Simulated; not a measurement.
# Sr4Sn2S8Se, a composed functional: a self-consistent calculation at fixed positions

Program: an electronic-structure code (development build), plane waves with its own PAW datasets. The cell is a crystal's, with a point defect. It was generated, and needn't be a real material.

## Input

Lengths are in Å, energies in eV and positions fractional. Keys for the starting density, mixing and convergence are left out.

```yaml
crystal:
  lattice:
    - [-10.310463, -0.080729, -0.063987]
    - [-0.018489, -5.350687, 3.684762]
    - [0.064943, 5.344741, 3.676297]
  atoms:
    - { symbol: Sr, position: [0.999107, 0.233283, 0.223841] }
    - { symbol: Sr, position: [0.488197, 0.22197, 0.240049] }
    - { symbol: Sr, position: [0.738098, 0.50918, 0.907231] }
    - { symbol: Sr, position: [0.243884, 0.890706, 0.493319] }
    - { symbol: Sn, position: [0.729528, 0.910798, 0.434129] }
    - { symbol: Sn, position: [0.235621, 0.438625, 0.897933] }
    - { symbol: S, position: [0.942963, 0.078162, 0.631194] }
    - { symbol: S, position: [0.056437, 0.622915, 0.092205] }
    - { symbol: S, position: [0.562951, 0.125174, 0.659836] }
    - { symbol: S, position: [0.4234, 0.631749, 0.11015] }
    - { symbol: S, position: [0.76011, 0.488892, 0.401415] }
    - { symbol: S, position: [0.253743, 0.371712, 0.476368] }
    - { symbol: S, position: [0.758826, 0.991114, 0.111461] }
    - { symbol: S, position: [0.239775, 0.143087, 0.995797] }
    - { symbol: Se, position: [0.956627, 0.633847, 0.609483] }
kpoints:
  mp_grid: { grid: [2, 3, 3], shift: [0.0, 0.5, 0.5] }
magnetization:
  spin_polarized: false
scf:
  occupations: { method: fermi_dirac, width: 0.0878 }
  lower_state_search: "off"
hamiltonian:
  pseudopotentials: { kind: paw }
  xc: { exchange: r2scan, correlation: pbesol }
total_charge: -1
basis:
  ecutwfc: 500
```

## Result

- Free energy: -39107.7954 eV per cell, -2607.1864 eV per atom (its zero depends on the PAW datasets)
- Energy extrapolated to zero smearing: -39107.7253 eV per cell
- Valence electrons: 133
- k-points at the start of the run: 10
- Spin: not polarised

Electrons near each atom are the smooth valence density's integral over a sphere (radii in Å: Sr 1.40, Sn 1.40, S 1.32, Se 1.40). The spheres may overlap, only waves up to 11 Å⁻¹ are summed, and the values aren't ionic charges.

| Atom | Electrons |
|---|---|
| Sr 1 | 8.08 |
| Sr 2 | 8.01 |
| Sr 3 | 7.97 |
| Sr 4 | 7.95 |
| Sn 5 | 12.35 |
| Sn 6 | 12.48 |
| S 7 | 5.29 |
| S 8 | 5.42 |
| S 9 | 5.41 |
| S 10 | 5.38 |
| S 11 | 5.35 |
| S 12 | 5.35 |
| S 13 | 5.48 |
| S 14 | 5.60 |
| Se 15 | 15.05 |

Long-wave Fourier components of the smooth valence density, as its integral over the cell times exp(-iG·r), in electrons:

| h k l | d, Å | Re | Im |
|---|---|---|---|
| 1 0 0 | 10.309 | 15.5 | 3.10 |
| 0 1 0 | 6.068 | -9.48 | -3.87 |
| 0 0 1 | 6.058 | -10.3 | -4.82 |
| 0 1 -1 | 5.347 | -9.75 | -1.60 |
| 1 0 -1 | 5.268 | -12.2 | -23.3 |
| 1 -1 0 | 5.233 | 1.25 | 0.55 |
| 1 1 0 | 5.226 | -21.7 | 20.0 |
| 1 0 1 | 5.180 | -4.03 | -5.23 |
| 2 0 0 | 5.154 | -15.1 | 3.20 |
| 1 1 -1 | 4.777 | 10.6 | 0.51 |
| 1 -1 1 | 4.717 | 17.6 | 7.75 |
| 2 0 -1 | 3.963 | -3.23 | -1.64 |
| 2 -1 0 | 3.931 | 2.09 | -1.48 |
| 2 1 0 | 3.926 | -6.77 | -7.90 |

This state isn't known to be the ground state.
